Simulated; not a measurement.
# Lu9Sb, PBE: a self-consistent calculation at fixed positions

Program: an electronic-structure code (development build), plane waves with its own PAW datasets. The system is an isolated atom, molecule or cluster in a periodic box.

## Input

Lengths are in Å, energies in eV and positions fractional. Keys for the starting density, mixing and convergence are left out.

```yaml
crystal:
  lattice:
    - [14.252956, 0.0, 0.0]
    - [0.0, 14.19961, 0.0]
    - [0.0, 0.0, 14.323432]
  atoms:
    - { symbol: Lu, position: [0.500239, 0.70294864, 0.435383993] }
    - { symbol: Lu, position: [0.295939549, 0.568034079, 0.592593225] }
    - { symbol: Lu, position: [0.341169992, 0.526643113, 0.342404687] }
    - { symbol: Lu, position: [0.562253662, 0.441303391, 0.294483428] }
    - { symbol: Lu, position: [0.362319542, 0.308374313, 0.456016323] }
    - { symbol: Sb, position: [0.484350316, 0.48507124, 0.504371473] }
    - { symbol: Lu, position: [0.601306959, 0.29705136, 0.501569537] }
    - { symbol: Lu, position: [0.704060451, 0.511665319, 0.550567881] }
    - { symbol: Lu, position: [0.500784226, 0.386099323, 0.705516572] }
    - { symbol: Lu, position: [0.512762482, 0.637009075, 0.65886435] }
kpoints:
  mp_grid: { grid: [1, 1, 1], shift: [0.0, 0.0, 0.0] }
magnetization:
  spin_polarized: false
scf:
  occupations: { method: fermi_dirac }
  lower_state_search: "off"
hamiltonian:
  pseudopotentials: { kind: paw }
  xc: pbe
basis:
  ecutwfc: 420
```

## Result

- Free energy: -139060.4185 eV per cell, -13906.0419 eV per atom (its zero depends on the PAW datasets)
- Energy extrapolated to zero smearing: -139060.0807 eV per cell
- Valence electrons: 240
- k-points at the start of the run: 1
- Spin: not polarised

Electrons near each atom are the smooth valence density's integral over a sphere (radii in Å: Lu 1.40, Sb 1.40). The spheres may overlap, only waves up to 11 Å⁻¹ are summed, and the values aren't ionic charges.

| Atom | Electrons |
|---|---|
| Lu 1 | 22.65 |
| Lu 2 | 22.65 |
| Lu 3 | 22.70 |
| Lu 4 | 22.64 |
| Lu 5 | 22.66 |
| Sb 6 | 13.24 |
| Lu 7 | 22.72 |
| Lu 8 | 22.64 |
| Lu 9 | 22.64 |
| Lu 10 | 22.74 |

Long-wave Fourier components of the smooth valence density, as its integral over the cell times exp(-iG·r), in electrons:

| h k l | d, Å | Re | Im |
|---|---|---|---|
| 0 0 1 | 14.323 | -169 | 5.51 |
| 1 0 0 | 14.253 | -173 | -14.6 |
| 0 1 0 | 14.200 | -165 | -14.5 |
| 1 0 1 | 10.103 | 106 | 5.74 |
| 1 0 -1 | 10.103 | 125 | 13.2 |
| 0 1 1 | 10.084 | 101 | 5.39 |
| 0 1 -1 | 10.084 | 117 | 13.5 |
| 1 1 0 | 10.059 | 122 | 23.1 |
| 1 -1 0 | 10.059 | 103 | 0.33 |
| 1 1 1 | 8.232 | -64.0 | -8.25 |
| 1 1 -1 | 8.232 | -82.5 | -16.1 |
| 1 -1 1 | 8.232 | -58.1 | -2.35 |
| 1 -1 -1 | 8.232 | -67.0 | -0.89 |
| 0 0 2 | 7.162 | 42.0 | -7.08 |

This state isn't known to be the ground state.
